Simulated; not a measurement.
# Ag2O4Al2, PBE: a self-consistent calculation at fixed positions

Program: an electronic-structure code (development build), plane waves with its own PAW datasets. The cell is strained, with displaced atoms. It was generated, and needn't be a real material.

## Input

Lengths are in Å, energies in eV and positions fractional. Keys for the starting density, mixing and convergence are left out.

```yaml
crystal:
  lattice:
    - [2.911339, -0.005955, 0.008287]
    - [-1.460826, 2.492269, 1.1e-05]
    - [0.034966, 0.020243, 12.12051]
  atoms:
    - { symbol: Ag, position: [0.273565, 0.651205, 0.259747] }
    - { symbol: Ag, position: [0.678445, 0.30533, 0.74733] }
    - { symbol: O, position: [0.323976, 0.669251, 0.076701] }
    - { symbol: O, position: [0.644001, 0.300808, 0.584574] }
    - { symbol: O, position: [0.254101, 0.634655, 0.434345] }
    - { symbol: O, position: [0.636659, 0.311649, 0.925831] }
    - { symbol: Al, position: [0.997322, 0.947905, 0.012914] }
    - { symbol: Al, position: [0.04427, 0.02063, 0.496402] }
kpoints:
  mp_grid: { grid: [7, 7, 2], shift: [0.0, 0.5, 0.5] }
magnetization:
  spin_polarized: false
scf:
  occupations: { method: fermi_dirac }
  lower_state_search: "off"
hamiltonian:
  pseudopotentials: { kind: paw }
  xc: pbe
basis:
  ecutwfc: 420
```

## Result

- Free energy: -18529.8667 eV per cell, -2316.2333 eV per atom (its zero depends on the PAW datasets)
- Energy extrapolated to zero smearing: -18529.8535 eV per cell
- Valence electrons: 68
- k-points at the start of the run: 49
- Spin: not polarised

Electrons near each atom are the smooth valence density's integral over a sphere (radii in Å: Ag 1.40, O 0.95, Al 1.40). The spheres may overlap, only waves up to 11 Å⁻¹ are summed, and the values aren't ionic charges.

| Atom | Electrons |
|---|---|
| Ag 1 | 18.13 |
| Ag 2 | 18.24 |
| O 3 | 5.88 |
| O 4 | 5.83 |
| O 5 | 5.94 |
| O 6 | 5.78 |
| Al 7 | 4.14 |
| Al 8 | 4.41 |

Long-wave Fourier components of the smooth valence density, as the integral over the cell of the density times exp(-iG·r), in electrons:

| h k l | d, Å | Re | Im |
|---|---|---|---|
| 0 0 1 | 12.120 | -1.42 | 0.36 |
| 0 0 2 | 6.060 | -16.8 | 0.39 |
| 0 0 3 | 4.040 | 3.42 | -0.20 |
| 0 0 4 | 3.030 | 20.5 | -1.59 |
| 1 -1 0 | 2.518 | -24.3 | -1.14 |
| 1 0 0 | 2.509 | -12.9 | -2.49 |
| 0 1 0 | 2.489 | -16.9 | -2.27 |
| 1 -1 1 | 2.467 | 22.3 | 0.28 |
| 1 -1 -1 | 2.463 | -19.2 | -0.76 |
| 1 0 1 | 2.460 | -27.6 | -3.54 |
| 1 0 -1 | 2.453 | 24.5 | 5.58 |
| 0 1 1 | 2.440 | 25.5 | 3.20 |
| 0 1 -1 | 2.437 | -23.7 | -3.13 |
| 0 0 5 | 2.424 | -4.43 | -0.92 |

This state isn't known to be the ground state.
